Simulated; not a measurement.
# Cl6TeK2, PBEsol: a self-consistent calculation at fixed positions

Program: an electronic-structure code (development build), plane waves with its own PAW datasets. The cell is a slab in vacuum. It was generated, and needn't be a real material.

## Input

Lengths are in Å, energies in eV and positions fractional. Keys for the starting density, mixing and convergence are left out.

```yaml
crystal:
  lattice:
    - [6.889495, 0.0, 0.0]
    - [3.548066, 6.247144, 0.0]
    - [0.0, 0.0, 18.495448]
  atoms:
    - { symbol: Cl, position: [0.018018, 0.485819, 0.236908] }
    - { symbol: Cl, position: [0.558268, 0.00722, 0.227852] }
    - { symbol: Cl, position: [0.366664, 0.824682, 0.090624] }
    - { symbol: Cl, position: [0.861817, 0.312388, 0.073417] }
    - { symbol: Cl, position: [0.353385, 0.338561, 0.094718] }
    - { symbol: Cl, position: [0.089648, 0.93641, 0.239994] }
    - { symbol: Te, position: [0.206304, 0.206148, 0.146995] }
    - { symbol: K, position: [0.519917, 0.511006, 0.232797] }
    - { symbol: K, position: [0.888947, 0.831772, 0.082241] }
kpoints:
  mp_grid: { grid: [3, 3, 1], shift: [0.5, 0.5, 0.0] }
magnetization:
  spin_polarized: false
scf:
  occupations: { method: fermi_dirac }
  lower_state_search: "off"
hamiltonian:
  pseudopotentials: { kind: paw }
  xc: pbesol
basis:
  ecutwfc: 420
```

## Result

- Free energy: -16306.0414 eV per cell, -1811.7824 eV per atom (its zero depends on the PAW datasets)
- Energy extrapolated to zero smearing: -16306.0414 eV per cell
- Valence electrons: 76
- k-points at the start of the run: 5
- Spin: not polarised

Electrons near each atom are the smooth valence density's integral over a sphere (radii in Å: Cl 1.28, Te 1.40, K 1.40). The spheres may overlap, only waves up to 11 Å⁻¹ are summed, and the values aren't ionic charges.

| Atom | Electrons |
|---|---|
| Cl 1 | 6.19 |
| Cl 2 | 6.15 |
| Cl 3 | 6.19 |
| Cl 4 | 6.20 |
| Cl 5 | 6.61 |
| Cl 6 | 6.17 |
| Te 7 | 14.47 |
| K 8 | 7.79 |
| K 9 | 7.78 |

Long-wave Fourier components of the smooth valence density, as its integral over the cell times exp(-iG·r), in electrons:

| h k l | d, Å | Re | Im |
|---|---|---|---|
| 0 0 1 | 18.495 | 37.5 | -56.9 |
| 0 0 2 | 9.248 | -18.2 | -43.9 |
| 0 1 0 | 6.247 | 3.15 | -9.60 |
| 0 0 3 | 6.165 | -20.9 | -5.55 |
| 1 1 0 | 6.075 | -8.07 | -5.33 |
| 1 0 0 | 5.991 | 3.82 | -13.6 |
| 0 1 1 | 5.919 | -4.42 | -8.43 |
| 0 1 -1 | 5.919 | 10.2 | -4.66 |
| 1 1 1 | 5.772 | -9.63 | 3.67 |
| 1 1 -1 | 5.772 | -1.25 | -9.51 |
| 1 0 1 | 5.699 | -8.24 | -8.44 |
| 1 0 -1 | 5.699 | 15.0 | -5.37 |
| 0 1 2 | 5.177 | -9.01 | -2.21 |
| 0 1 -2 | 5.177 | 11.2 | 5.71 |

This state isn't known to be the ground state.
